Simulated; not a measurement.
# B2La2N2Ni2, LDA: a self-consistent calculation at fixed positions

Program: an electronic-structure code (development build), plane waves with its own PAW datasets. The cell matches entry 1511203 of the Crystallography Open Database, at 1.028 times its volume per atom.

## Input

Lengths are in Å, energies in eV and positions fractional. Keys for the starting density, mixing and convergence are left out.

```yaml
crystal:
  lattice:
    - [3.76411961, 0.0, 0.0]
    - [0.0, 3.76411961, 0.0]
    - [0.0, 0.0, 7.70988574]
  atoms:
    - { symbol: B, position: [0.75, 0.75, 0.44] }
    - { symbol: B, position: [0.25, 0.25, 0.56] }
    - { symbol: La, position: [0.25, 0.25, 0.17] }
    - { symbol: La, position: [0.75, 0.75, 0.83] }
    - { symbol: "N", position: [0.75, 0.75, 0.18] }
    - { symbol: "N", position: [0.25, 0.25, 0.82] }
    - { symbol: Ni, position: [0.75, 0.25, 0.5] }
    - { symbol: Ni, position: [0.25, 0.75, 0.5] }
kpoints:
  mp_grid: { grid: [5, 5, 3], shift: [0.0, 0.0, 0.0] }
magnetization:
  spin_polarized: false
scf:
  occupations: { method: methfessel_paxton, width: 0.1154 }
  lower_state_search: "off"
hamiltonian:
  pseudopotentials: { kind: paw }
  xc: lda
basis:
  ecutwfc: 420
```

## Result

- Free energy: -24751.0372 eV per cell, -3093.8797 eV per atom (its zero depends on the PAW datasets)
- Energy extrapolated to zero smearing: -24751.0369 eV per cell
- Valence electrons: 74
- k-points at the start of the run: 12
- Spin: not polarised

Electrons near each atom are the smooth valence density's integral over a sphere (radii in Å: B 1.15, La 1.40, N 1.02, Ni 1.38). The spheres may overlap, only waves up to 11 Å⁻¹ are summed, and the values aren't ionic charges.

| Atom | Electrons |
|---|---|
| B 1 | 3.12 |
| B 2 | 3.12 |
| La 3 | 8.29 |
| La 4 | 8.29 |
| N 5 | 4.64 |
| N 6 | 4.64 |
| Ni 7 | 18.56 |
| Ni 8 | 18.56 |

Long-wave Fourier components of the smooth valence density, as its integral over the cell times exp(-iG·r), in electrons:

| h k l | d, Å | Re | Im |
|---|---|---|---|
| 0 0 1 | 7.710 | -26.4 | 0.00 |
| 0 0 2 | 3.855 | 21.5 | 0.00 |
| 0 1 1 | 3.382 | -0.57 | 0.00 |
| 0 1 -1 | 3.382 | 0.57 | 0.00 |
| 1 0 1 | 3.382 | -0.57 | 0.00 |
| 1 0 -1 | 3.382 | 0.57 | 0.00 |
| 0 1 2 | 2.693 | -2.15 | 0.00 |
| 0 1 -2 | 2.693 | 2.15 | 0.00 |
| 1 0 2 | 2.693 | -2.15 | 0.00 |
| 1 0 -2 | 2.693 | 2.15 | 0.00 |
| 1 1 0 | 2.662 | 10.9 | 0.00 |
| 1 -1 0 | 2.662 | -10.9 | 0.00 |
| 0 0 3 | 2.570 | -37.9 | 0.00 |
| 1 1 1 | 2.516 | -28.2 | 0.00 |

This state isn't known to be the ground state.
